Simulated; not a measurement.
# AlO6ReCs2, a composed functional: a self-consistent calculation at fixed positions

Program: an electronic-structure code (development build), plane waves with its own PAW datasets. The cell is a known structure type with other elements put in, then strained and with its atoms displaced. It was generated, and needn't be a real material.

## Input

Lengths are in Å, energies in eV and positions fractional. Keys for the starting density, mixing and convergence are left out.

```yaml
crystal:
  lattice:
    - [0.083117, 4.270976, 4.176259]
    - [4.497684, -0.103829, 4.363205]
    - [4.440652, 4.40089, -0.046797]
  atoms:
    - { symbol: Al, position: [0.498331, 0.504906, 0.495391] }
    - { symbol: O, position: [0.750963, 0.249079, 0.252415] }
    - { symbol: O, position: [0.249802, 0.748373, 0.246384] }
    - { symbol: O, position: [0.238603, 0.744983, 0.752509] }
    - { symbol: O, position: [0.739238, 0.2502, 0.752683] }
    - { symbol: O, position: [0.249089, 0.251759, 0.740824] }
    - { symbol: O, position: [0.753991, 0.755812, 0.257309] }
    - { symbol: Re, position: [0.997957, 0.999826, 0.999551] }
    - { symbol: Cs, position: [0.245947, 0.255318, 0.243232] }
    - { symbol: Cs, position: [0.755908, 0.744648, 0.75415] }
kpoints:
  mp_grid: { grid: [4, 4, 4], shift: [0.5, 0.5, 0.5] }
magnetization:
  spin_polarized: false
scf:
  occupations: { method: methfessel_paxton, width: 0.0219 }
  lower_state_search: "off"
hamiltonian:
  pseudopotentials: { kind: paw }
  xc: { exchange: r2scan, correlation: pbe }
basis:
  ecutwfc: 500
```

## Result

- Free energy: -26198.7085 eV per cell, -2619.8709 eV per atom (its zero depends on the PAW datasets)
- Energy extrapolated to zero smearing: -26198.7085 eV per cell
- Valence electrons: 72
- k-points at the start of the run: 32
- Spin: not polarised

Electrons near each atom are the smooth valence density's integral over a sphere (radii in Å: Al 1.40, O 0.95, Re 1.40, Cs 1.40). The spheres may overlap, only waves up to 11 Å⁻¹ are summed, and the values aren't ionic charges.

| Atom | Electrons |
|---|---|
| Al 1 | 1.71 |
| O 2 | 5.53 |
| O 3 | 5.54 |
| O 4 | 5.53 |
| O 5 | 5.53 |
| O 6 | 5.54 |
| O 7 | 5.56 |
| Re 8 | 12.91 |
| Cs 9 | 6.74 |
| Cs 10 | 6.74 |

Long-wave Fourier components of the smooth valence density, as its integral over the cell times exp(-iG·r), in electrons:

| h k l | d, Å | Re | Im |
|---|---|---|---|
| 0 1 0 | 5.179 | 9.73 | 0.03 |
| 0 0 1 | 5.089 | 10.2 | 0.01 |
| 1 1 1 | 5.014 | 9.93 | 0.12 |
| 1 0 0 | 4.888 | 10.6 | 0.12 |
| 0 1 1 | 4.426 | 11.7 | -0.19 |
| 1 0 1 | 4.383 | 11.7 | -0.08 |
| 1 1 0 | 4.287 | 11.7 | 1.50 |
| 0 1 -1 | 3.151 | 5.86 | 0.50 |
| 1 2 1 | 3.130 | 5.84 | 0.56 |
| 1 1 2 | 3.126 | 5.65 | -0.56 |
| 1 -1 0 | 3.103 | 5.61 | -0.20 |
| 1 0 -1 | 3.030 | 5.29 | -0.01 |
| 2 1 1 | 2.985 | 5.07 | 0.49 |
| 0 2 1 | 2.691 | 7.61 | 0.02 |

This state isn't known to be the ground state.
